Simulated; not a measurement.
# Ba2ZnP2F2, r2SCANh: a self-consistent calculation at fixed positions

Program: an electronic-structure code (development build), plane waves with its own PAW datasets. The cell is a crystal's, with a point defect. It was generated, and needn't be a real material.

## Input

Lengths are in Å, energies in eV and positions fractional. Keys for the starting density, mixing and convergence are left out.

```yaml
crystal:
  lattice:
    - [4.130246, 0.036935, -0.085148]
    - [0.036935, 3.87349, 0.045635]
    - [-0.193748, 0.10384, 9.43015]
  atoms:
    - { symbol: Ba, position: [0.251142, 0.21692, 0.324] }
    - { symbol: Ba, position: [0.756383, 0.754844, 0.654127] }
    - { symbol: Zn, position: [0.247577, 0.760019, 0.995015] }
    - { symbol: P, position: [0.756221, 0.721135, 0.159836] }
    - { symbol: P, position: [0.284252, 0.287574, 0.85194] }
    - { symbol: F, position: [0.269877, 0.796012, 0.486573] }
    - { symbol: F, position: [0.752713, 0.232162, 0.505085] }
kpoints:
  mp_grid: { grid: [3, 3, 1], shift: [0, 0, 0] }
magnetization:
  spin_polarized: false
scf:
  occupations: { method: fermi_dirac }
hamiltonian:
  pseudopotentials: { kind: paw }
  xc: r2scanh
total_charge: 2
basis:
  ecutwfc: 500
```

## Result

The hybrid ran on the mesh above. Its free energy and density were then corrected to a 4×5×2 mesh, by adding the change that an r2SCAN run showed between the two meshes.

- Free energy: -18411.8131 eV per cell, -2630.2590 eV per atom (its zero depends on the PAW datasets)
- Valence electrons: 54
- k-points at the start of the run: 5
- Spin: not polarised

Electrons near each atom are the smooth valence density's integral over a sphere (radii in Å: Ba 1.40, Zn 1.40, P 1.39, F 0.96). The spheres may overlap, only waves up to 11 Å⁻¹ are summed, and the values aren't ionic charges.

| Atom | Electrons |
|---|---|
| Ba 1 | 7.38 |
| Ba 2 | 7.36 |
| Zn 3 | 11.20 |
| P 4 | 3.91 |
| P 5 | 3.99 |
| F 6 | 6.77 |
| F 7 | 6.76 |

Long-wave Fourier components of the smooth valence density, as its integral over the cell times exp(-iG·r), in electrons:

| h k l | d, Å | Re | Im |
|---|---|---|---|
| 0 0 1 | 9.422 | -6.17 | -0.81 |
| 0 0 2 | 4.711 | 14.9 | 0.61 |
| 1 0 0 | 4.127 | -0.86 | -9.66 |
| 0 1 0 | 3.872 | 3.11 | 9.37 |
| 1 0 -1 | 3.839 | 5.32 | -9.96 |
| 1 0 1 | 3.724 | -4.29 | -10.3 |
| 0 1 1 | 3.611 | -6.60 | 7.80 |
| 0 1 -1 | 3.553 | 0.83 | 9.54 |
| 1 0 -2 | 3.170 | -12.2 | -7.10 |
| 0 0 3 | 3.141 | 1.15 | 1.86 |
| 1 0 2 | 3.042 | 10.7 | -8.36 |
| 0 1 2 | 3.026 | 9.78 | 9.22 |
| 0 1 -2 | 2.958 | -4.39 | 7.90 |
| 1 1 0 | 2.851 | 9.56 | -1.99 |

This state isn't known to be the ground state.
